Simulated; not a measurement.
# NiC4O4, a composed functional: a self-consistent calculation at fixed positions

Program: an electronic-structure code (development build), plane waves with its own PAW datasets. The system is an isolated atom, molecule or cluster in a periodic box.

## Input

Lengths are in Å, energies in eV and positions fractional. Keys for the starting density, mixing and convergence are left out.

```yaml
crystal:
  lattice:
    - [13.081459, 0.0, 0.0]
    - [0.0, 12.929679, 0.0]
    - [0.0, 0.0, 12.997123]
  atoms:
    - { symbol: Ni, position: [0.472970156, 0.474503421, 0.543624076], spin: 2 }
    - { symbol: C, position: [0.615029467, 0.419484287, 0.529100005] }
    - { symbol: O, position: [0.682597297, 0.367427259, 0.516754871] }
    - { symbol: C, position: [0.429529643, 0.519193086, 0.392761442] }
    - { symbol: O, position: [0.396583746, 0.543125821, 0.319462264] }
    - { symbol: C, position: [0.488049905, 0.607450916, 0.630824004] }
    - { symbol: O, position: [0.486456652, 0.678871352, 0.680537736] }
    - { symbol: C, position: [0.371177285, 0.382488418, 0.610667323] }
    - { symbol: O, position: [0.317402703, 0.321128648, 0.653947275] }
kpoints:
  mp_grid: { grid: [1, 1, 1], shift: [0, 0, 0] }
magnetization:
  spin_polarized: true
scf:
  occupations: { method: fermi_dirac, width: 0.0409 }
hamiltonian:
  pseudopotentials: { kind: paw }
  xc: { exchange: pbesol, correlation: pbesol, exx: { coeff: 0.065 } }
basis:
  ecutwfc: 420
```

## Result

- Free energy: -9033.5474 eV per cell, -1003.7275 eV per atom (its zero depends on the PAW datasets)
- Valence electrons: 58
- k-points at the start of the run: 1
- Spin: collinear, with every site's spin moment under 0.01 μB

Electrons near each atom are the smooth valence density's integral over a sphere (radii in Å: Ni 1.38, C 1.06, O 0.95). The spheres may overlap, only waves up to 11 Å⁻¹ are summed, and the values aren't ionic charges.

| Atom | Electrons |
|---|---|
| Ni 1 | 17.86 |
| C 2 | 4.88 |
| O 3 | 6.02 |
| C 4 | 5.02 |
| O 5 | 6.08 |
| C 6 | 4.82 |
| O 7 | 6.01 |
| C 8 | 4.46 |
| O 9 | 5.87 |

Long-wave Fourier components of the smooth valence density, as its integral over the cell times exp(-iG·r), in electrons:

| h k l | d, Å | Re | Im |
|---|---|---|---|
| 1 0 0 | 13.082 | -45.7 | -9.28 |
| 0 0 1 | 12.997 | -43.6 | 13.9 |
| 0 1 0 | 12.930 | -45.2 | -7.27 |
| 1 0 1 | 9.220 | 36.8 | -7.36 |
| 1 0 -1 | 9.220 | 32.1 | 14.1 |
| 1 1 0 | 9.196 | 36.8 | 7.44 |
| 1 -1 0 | 9.196 | 37.2 | 6.29 |
| 0 1 1 | 9.166 | 38.1 | 2.34 |
| 0 1 -1 | 9.166 | 32.7 | 15.4 |
| 1 1 1 | 7.507 | -29.0 | -5.93 |
| 1 1 -1 | 7.507 | -32.0 | -6.87 |
| 1 -1 1 | 7.507 | -28.3 | 11.2 |
| 1 -1 -1 | 7.507 | -27.4 | -9.59 |
| 2 0 0 | 6.541 | 21.4 | 15.2 |

This state isn't known to be the ground state.
